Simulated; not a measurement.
# NdP2Ni2, a composed functional: a self-consistent calculation at fixed positions

Program: an electronic-structure code (development build), plane waves with its own PAW datasets. The cell is disordered. It was generated, and needn't be a real material.

## Input

Lengths are in Å, energies in eV and positions fractional. Keys for the starting density, mixing and convergence are left out.

```yaml
crystal:
  lattice:
    - [4.384856, -0.725414, 0.627112]
    - [0.250159, 4.281702, -0.435554]
    - [0.988199, -0.018264, 4.326955]
  atoms:
    - { symbol: Nd, position: [0.832103, 0.835959, 0.957904] }
    - { symbol: P, position: [0.469087, 0.56607, 0.526479] }
    - { symbol: P, position: [0.410495, 0.206641, 0.861104] }
    - { symbol: Ni, position: [0.99958, 0.351687, 0.33609] }
    - { symbol: Ni, position: [0.213739, 0.879523, 0.331525] }
kpoints:
  mp_grid: { grid: [4, 4, 4], shift: [0.5, 0.5, 0.0] }
magnetization:
  spin_polarized: false
scf:
  occupations: { method: fermi_dirac }
  lower_state_search: "off"
hamiltonian:
  pseudopotentials: { kind: paw }
  xc: { exchange: { pbe: 0.33, rpw86: 0.67 }, correlation: pbe }
basis:
  ecutwfc: 420
```

## Result

- Free energy: -20615.7541 eV per cell, -4123.1508 eV per atom (its zero depends on the PAW datasets)
- Energy extrapolated to zero smearing: -20615.4967 eV per cell
- Valence electrons: 60
- k-points at the start of the run: 32
- Spin: not polarised

Electrons near each atom are the smooth valence density's integral over a sphere (radii in Å: Nd 1.40, P 1.39, Ni 1.38). The spheres may overlap, only waves up to 11 Å⁻¹ are summed, and the values aren't ionic charges.

| Atom | Electrons |
|---|---|
| Nd 1 | 11.76 |
| P 2 | 4.81 |
| P 3 | 4.77 |
| Ni 4 | 17.77 |
| Ni 5 | 17.94 |

Long-wave Fourier components of the smooth valence density, as its integral over the cell times exp(-iG·r), in electrons:

| h k l | d, Å | Re | Im |
|---|---|---|---|
| 0 1 0 | 4.275 | 4.90 | 4.49 |
| 1 0 0 | 4.179 | 18.0 | -9.19 |
| 0 0 1 | 4.145 | -7.69 | -21.6 |
| 1 0 1 | 3.643 | -17.6 | -3.15 |
| 1 -1 0 | 3.137 | -6.26 | -1.44 |
| 0 1 -1 | 3.056 | 6.09 | 5.26 |
| 1 -1 1 | 2.963 | 12.8 | 13.5 |
| 0 1 1 | 2.902 | 2.75 | 3.83 |
| 1 1 0 | 2.859 | 0.58 | -12.0 |
| 1 1 1 | 2.615 | -22.3 | 10.0 |
| 1 0 -1 | 2.535 | 6.28 | 23.4 |
| 1 -1 -1 | 2.204 | 10.0 | -12.5 |
| 2 0 1 | 2.198 | -8.74 | 4.60 |
| 1 0 2 | 2.183 | 2.47 | 21.2 |

This state isn't known to be the ground state.
